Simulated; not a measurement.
# Rb2Pa2F12, r2SCAN: a self-consistent calculation at fixed positions

Program: an electronic-structure code (development build), plane waves with its own PAW datasets. The cell is strained, with displaced atoms. It was generated, and needn't be a real material.

## Input

Lengths are in Å, energies in eV and positions fractional. Keys for the starting density, mixing and convergence are left out.

```yaml
crystal:
  lattice:
    - [4.15546, 6.135659, 0.027391]
    - [4.099012, -6.097878, 0.000214]
    - [-0.020102, -0.013246, -5.986788]
  atoms:
    - { symbol: Rb, position: [0.264203, 0.752376, 0.538614] }
    - { symbol: Rb, position: [0.746066, 0.248045, 0.447122] }
    - { symbol: Pa, position: [0.499673, 0.010946, 0.996814] }
    - { symbol: Pa, position: [0.007875, 0.494497, 0.998659] }
    - { symbol: F, position: [0.426414, 0.57244, 0.850244] }
    - { symbol: F, position: [0.066844, 0.932628, 0.859149] }
    - { symbol: F, position: [0.570176, 0.434936, 0.138908] }
    - { symbol: F, position: [0.940642, 0.07421, 0.14478] }
    - { symbol: F, position: [0.684094, 0.926389, 0.746555] }
    - { symbol: F, position: [0.808995, 0.575338, 0.755735] }
    - { symbol: F, position: [0.934377, 0.685787, 0.245563] }
    - { symbol: F, position: [0.575885, 0.812333, 0.249213] }
    - { symbol: F, position: [0.315535, 0.066065, 0.245374] }
    - { symbol: F, position: [0.1916, 0.431521, 0.246878] }
    - { symbol: F, position: [0.079006, 0.320446, 0.759105] }
    - { symbol: F, position: [0.430577, 0.181246, 0.757118] }
kpoints:
  mp_grid: { grid: [3, 3, 3], shift: [0.0, 0.0, 0.5] }
magnetization:
  spin_polarized: false
scf:
  occupations: { method: fermi_dirac }
  lower_state_search: "off"
hamiltonian:
  pseudopotentials: { kind: paw }
  xc: r2scan
basis:
  ecutwfc: 500
```

## Result

- Free energy: -43596.6211 eV per cell, -2724.7888 eV per atom (its zero depends on the PAW datasets)
- Energy extrapolated to zero smearing: -43596.5556 eV per cell
- Valence electrons: 128
- k-points at the start of the run: 14
- Spin: not polarised

Electrons near each atom are the smooth valence density's integral over a sphere (radii in Å: Rb 1.40, Pa 1.40, F 0.96). The spheres may overlap, only waves up to 11 Å⁻¹ are summed, and the values aren't ionic charges.

| Atom | Electrons |
|---|---|
| Rb 1 | 7.49 |
| Rb 2 | 7.48 |
| Pa 3 | 9.54 |
| Pa 4 | 9.52 |
| F 5 | 6.56 |
| F 6 | 6.54 |
| F 7 | 6.55 |
| F 8 | 6.55 |
| F 9 | 6.63 |
| F 10 | 6.62 |
| F 11 | 6.64 |
| F 12 | 6.63 |
| F 13 | 6.67 |
| F 14 | 6.66 |
| F 15 | 6.68 |
| F 16 | 6.69 |

Long-wave Fourier components of the smooth valence density, as the integral over the cell of the density times exp(-iG·r), in electrons:

| h k l | d, Å | Re | Im |
|---|---|---|---|
| 1 0 0 | 6.872 | -1.10 | -1.11 |
| 0 1 0 | 6.813 | 0.04 | -0.10 |
| 1 -1 0 | 6.117 | -12.3 | 0.83 |
| 0 0 1 | 5.987 | 23.1 | -0.22 |
| 1 0 -1 | 4.532 | 1.78 | 0.07 |
| 0 1 -1 | 4.504 | -0.72 | -1.47 |
| 1 0 1 | 4.496 | 0.64 | -1.67 |
| 0 1 1 | 4.490 | -0.31 | -1.58 |
| 1 -1 -1 | 4.288 | 7.62 | -1.38 |
| 1 -1 1 | 4.269 | 6.64 | -0.51 |
| 1 1 0 | 4.127 | -15.0 | 0.03 |
| 2 -1 0 | 3.669 | 2.48 | 1.35 |
| 1 -2 0 | 3.643 | 0.01 | -2.75 |
| 2 0 0 | 3.436 | 15.1 | -1.04 |

This state isn't known to be the ground state.
